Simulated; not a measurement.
# Pt2Li4, PBEsol: a self-consistent calculation at fixed positions

Program: an electronic-structure code (development build), plane waves with its own PAW datasets. The cell is a known structure type with other elements put in, at an estimated volume, with no exact symmetry. It was generated, and needn't be a real material.

## Input

Lengths are in Å, energies in eV and positions fractional. Keys for the starting density, mixing and convergence are left out.

```yaml
crystal:
  lattice:
    - [2.10549943, 3.72362473, 0.01236778]
    - [-2.16598911, 3.76762668, 2.65776828]
    - [2.21008509, -3.77492915, 2.70240078]
  atoms:
    - { symbol: Pt, position: [0.994142, 0.000297, 0.985127] }
    - { symbol: Pt, position: [0.021798, 0.503372, 0.487976] }
    - { symbol: Li, position: [0.310838, 0.345145, 0.011914] }
    - { symbol: Li, position: [0.323142, 0.92728, 0.537122] }
    - { symbol: Li, position: [0.670889, 0.148938, 0.386751] }
    - { symbol: Li, position: [0.613398, 0.627272, 0.872709] }
kpoints:
  mp_grid: { grid: [5, 4, 4], shift: [0.5, 0.5, 0.0] }
magnetization:
  spin_polarized: false
scf:
  occupations: { method: fermi_dirac }
  lower_state_search: "off"
hamiltonian:
  pseudopotentials: { kind: paw }
  xc: pbesol
basis:
  ecutwfc: 420
```

## Result

- Free energy: -25582.0579 eV per cell, -4263.6763 eV per atom (its zero depends on the PAW datasets)
- Energy extrapolated to zero smearing: -25582.0252 eV per cell
- Valence electrons: 48
- k-points at the start of the run: 40
- Spin: not polarised

Electrons near each atom are the smooth valence density's integral over a sphere (radii in Å: Pt 1.40, Li 1.40). The spheres may overlap, only waves up to 11 Å⁻¹ are summed, and the values aren't ionic charges.

| Atom | Electrons |
|---|---|
| Pt 1 | 16.97 |
| Pt 2 | 16.96 |
| Li 3 | 2.90 |
| Li 4 | 2.86 |
| Li 5 | 2.95 |
| Li 6 | 2.90 |

Long-wave Fourier components of the smooth valence density, as its integral over the cell times exp(-iG·r), in electrons:

| h k l | d, Å | Re | Im |
|---|---|---|---|
| 0 0 1 | 4.397 | -0.10 | 0.76 |
| 0 1 0 | 4.333 | 0.52 | -0.82 |
| 0 1 -1 | 3.760 | 23.4 | -1.39 |
| 1 1 -1 | 3.747 | 20.4 | -2.45 |
| 1 0 0 | 3.690 | 21.2 | -1.92 |
| 1 1 0 | 3.353 | -0.01 | 1.78 |
| 1 0 -1 | 3.333 | -0.44 | 1.95 |
| 0 1 1 | 2.680 | 13.1 | 0.03 |
| 1 1 -2 | 2.524 | -0.16 | 0.54 |
| 1 2 -1 | 2.508 | 1.10 | 3.98 |
| 1 0 1 | 2.497 | 0.17 | 0.74 |
| 1 -1 0 | 2.466 | 0.37 | 1.10 |
| 0 1 -2 | 2.284 | 0.29 | -0.38 |
| 0 2 -1 | 2.257 | -1.14 | -0.12 |

This state isn't known to be the ground state.
